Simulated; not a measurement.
# YSi2Pt2, r2SCAN: a self-consistent calculation at fixed positions

Program: an electronic-structure code (development build), plane waves with its own PAW datasets. The cell is a slab in vacuum. It was generated, and needn't be a real material.

## Input

Lengths are in Å, energies in eV and positions fractional. Keys for the starting density, mixing and convergence are left out.

```yaml
crystal:
  lattice:
    - [5.485745, 0.0, 0.0]
    - [1.496032, -3.732761, 0.0]
    - [0.0, 0.0, 12.718643]
  atoms:
    - { symbol: "Y", position: [0.026523, 0.974531, 0.048309] }
    - { symbol: Si, position: [0.409549, 0.29273, 0.143283] }
    - { symbol: Si, position: [0.980292, 0.524377, 0.215222] }
    - { symbol: Pt, position: [0.779652, 0.103244, 0.258504] }
    - { symbol: Pt, position: [0.623491, 0.670758, 0.113517] }
kpoints:
  mp_grid: { grid: [4, 5, 1], shift: [0.5, 0.0, 0.0] }
magnetization:
  spin_polarized: false
scf:
  occupations: { method: fermi_dirac }
  lower_state_search: "off"
hamiltonian:
  pseudopotentials: { kind: paw }
  xc: r2scan
basis:
  ecutwfc: 500
```

## Result

- Free energy: -30212.1986 eV per cell, -6042.4397 eV per atom (its zero depends on the PAW datasets)
- Energy extrapolated to zero smearing: -30212.1383 eV per cell
- Valence electrons: 55
- k-points at the start of the run: 10
- Spin: not polarised

Electrons near each atom are the smooth valence density's integral over a sphere (radii in Å: Y 1.40, Si 1.40, Pt 1.40). The spheres may overlap, only waves up to 11 Å⁻¹ are summed, and the values aren't ionic charges.

| Atom | Electrons |
|---|---|
| Y 1 | 8.84 |
| Si 2 | 3.92 |
| Si 3 | 4.11 |
| Pt 4 | 17.22 |
| Pt 5 | 17.43 |

Long-wave Fourier components of the smooth valence density, as its integral over the cell times exp(-iG·r), in electrons:

| h k l | d, Å | Re | Im |
|---|---|---|---|
| 0 0 1 | 12.719 | 25.3 | -38.7 |
| 0 0 2 | 6.359 | -9.62 | -23.6 |
| 1 0 0 | 5.092 | 0.22 | 22.8 |
| 1 0 1 | 4.727 | 18.0 | 6.05 |
| 1 0 -1 | 4.727 | -21.4 | 4.20 |
| 0 0 3 | 4.239 | -4.05 | -3.20 |
| 1 0 2 | 3.975 | 6.45 | -6.05 |
| 1 0 -2 | 3.975 | -6.18 | -18.9 |
| 1 1 0 | 3.748 | 10.1 | -2.22 |
| 0 1 0 | 3.733 | 8.16 | 3.31 |
| 1 1 1 | 3.595 | 3.80 | -15.7 |
| 1 1 -1 | 3.595 | 0.40 | -1.65 |
| 0 1 1 | 3.582 | -0.86 | 2.67 |
| 0 1 -1 | 3.582 | 0.98 | 14.8 |

This state isn't known to be the ground state.
